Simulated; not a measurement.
# Mn2Ir2, a composed functional: a self-consistent calculation at fixed positions

Program: an electronic-structure code (development build), plane waves with its own PAW datasets. The cell matches entry 1537920 of the Crystallography Open Database, at 1.042 times its volume per atom.

## Input

Lengths are in Å, energies in eV and positions fractional. Keys for the starting density, mixing and convergence are left out.

```yaml
crystal:
  lattice:
    - [3.908029, 0.0, 0.0]
    - [0.0, 3.908029, 0.0]
    - [0.0, 0.0, 3.693112]
  atoms:
    - { symbol: Mn, position: [0.0, 0.5, 0.5] }
    - { symbol: Mn, position: [0.5, 0.0, 0.5] }
    - { symbol: Ir, position: [0.0, 0.0, 0.0] }
    - { symbol: Ir, position: [0.5, 0.5, 0.0] }
kpoints:
  mp_grid: { grid: [3, 3, 4], shift: [0, 0, 0] }
magnetization:
  spin_polarized: false
scf:
  occupations: { method: fermi_dirac, width: 0.0846 }
hamiltonian:
  pseudopotentials: { kind: paw }
  xc: { preset: r2scan0, exx: 0.36 }
basis:
  ecutwfc: 500
```

## Result

The hybrid ran on the mesh above. Its free energy and density were then corrected to a 5×5×5 mesh, by adding the change that an r2SCAN run showed between the two meshes.

- Free energy: -31682.1895 eV per cell, -7920.5474 eV per atom (its zero depends on the PAW datasets)
- Valence electrons: 64
- k-points at the start of the run: 9
- Spin: not polarised

Electrons near each atom are the smooth valence density's integral over a sphere (radii in Å: Mn 1.40, Ir 1.40). The spheres may overlap, only waves up to 11 Å⁻¹ are summed, and the values aren't ionic charges.

| Atom | Electrons |
|---|---|
| Mn 1 | 14.58 |
| Mn 2 | 14.58 |
| Ir 3 | 16.06 |
| Ir 4 | 16.06 |

Long-wave Fourier components of the smooth valence density, as its integral over the cell times exp(-iG·r), in electrons:

| h k l | d, Å | Re | Im |
|---|---|---|---|
| 0 0 1 | 3.693 | 0.46 | 0.00 |
| 1 1 0 | 2.763 | -1.40 | 0.00 |
| 1 -1 0 | 2.763 | -1.40 | 0.00 |
| 1 1 1 | 2.213 | 29.6 | 0.00 |
| 1 1 -1 | 2.213 | 29.6 | 0.00 |
| 1 -1 1 | 2.213 | 29.6 | 0.00 |
| 1 -1 -1 | 2.213 | 29.6 | 0.00 |
| 0 2 0 | 1.954 | 25.3 | 0.00 |
| 2 0 0 | 1.954 | 25.3 | 0.00 |
| 0 0 2 | 1.847 | 23.1 | 0.00 |
| 0 2 1 | 1.727 | -4.18 | 0.00 |
| 0 2 -1 | 1.727 | -4.18 | 0.00 |
| 2 0 1 | 1.727 | -4.18 | 0.00 |
| 2 0 -1 | 1.727 | -4.18 | 0.00 |

This state isn't known to be the ground state.
